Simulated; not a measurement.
# La2Zn8, r2SCAN: a self-consistent calculation at fixed positions

Program: an electronic-structure code (development build), plane waves with its own PAW datasets. The cell is strained, with displaced atoms. It was generated, and needn't be a real material.

## Input

Lengths are in Å, energies in eV and positions fractional. Keys for the starting density, mixing and convergence are left out.

```yaml
crystal:
  lattice:
    - [3.274385, 5.046171, 0.041118]
    - [3.35992, -5.098759, -0.089468]
    - [0.046688, -0.077525, -6.079668]
  atoms:
    - { symbol: La, position: [0.725638, 0.278234, 0.730025] }
    - { symbol: La, position: [0.256735, 0.728162, 0.261929] }
    - { symbol: Zn, position: [0.155858, 0.847203, 0.739968] }
    - { symbol: Zn, position: [0.843768, 0.14995, 0.23881] }
    - { symbol: Zn, position: [0.398942, 0.614821, 0.753455] }
    - { symbol: Zn, position: [0.609734, 0.386069, 0.247718] }
    - { symbol: Zn, position: [0.219558, 0.209038, 0.003868] }
    - { symbol: Zn, position: [0.786668, 0.786533, 0.50003] }
    - { symbol: Zn, position: [0.780602, 0.799697, 0.983214] }
    - { symbol: Zn, position: [0.205575, 0.204346, 0.491891] }
kpoints:
  mp_grid: { grid: [3, 3, 3], shift: [0.5, 0.5, 0.5] }
magnetization:
  spin_polarized: false
scf:
  occupations: { method: fermi_dirac, width: 0.0132 }
  lower_state_search: "off"
hamiltonian:
  pseudopotentials: { kind: paw }
  xc: r2scan
basis:
  ecutwfc: 500
```

## Result

- Free energy: -39138.2733 eV per cell, -3913.8273 eV per atom (its zero depends on the PAW datasets)
- Energy extrapolated to zero smearing: -39138.2721 eV per cell
- Valence electrons: 118
- k-points at the start of the run: 14
- Spin: not polarised

Electrons near each atom are the smooth valence density's integral over a sphere (radii in Å: La 1.40, Zn 1.40). The spheres may overlap, only waves up to 11 Å⁻¹ are summed, and the values aren't ionic charges.

| Atom | Electrons |
|---|---|
| La 1 | 8.11 |
| La 2 | 8.10 |
| Zn 3 | 11.48 |
| Zn 4 | 11.48 |
| Zn 5 | 11.32 |
| Zn 6 | 11.30 |
| Zn 7 | 11.25 |
| Zn 8 | 11.31 |
| Zn 9 | 11.26 |
| Zn 10 | 11.29 |

Long-wave Fourier components of the smooth valence density, as its integral over the cell times exp(-iG·r), in electrons:

| h k l | d, Å | Re | Im |
|---|---|---|---|
| 0 0 1 | 6.078 | -1.24 | 0.29 |
| 0 1 0 | 5.593 | 5.33 | 0.19 |
| 1 0 0 | 5.511 | 2.98 | 0.52 |
| 1 -1 0 | 5.071 | 24.0 | -0.65 |
| 0 1 1 | 4.170 | -18.1 | -1.31 |
| 1 0 -1 | 4.086 | -15.9 | 1.52 |
| 1 0 1 | 4.079 | 13.4 | -0.39 |
| 0 1 -1 | 4.062 | 19.1 | -0.85 |
| 1 -1 -1 | 3.943 | -0.87 | 1.18 |
| 1 -1 1 | 3.846 | 2.83 | 2.86 |
| 1 1 0 | 3.317 | 13.4 | -0.41 |
| 0 0 2 | 3.039 | -7.75 | -0.29 |
| 1 -2 0 | 3.032 | 5.92 | 0.59 |
| 2 -1 0 | 2.993 | -0.29 | 0.19 |

This state isn't known to be the ground state.
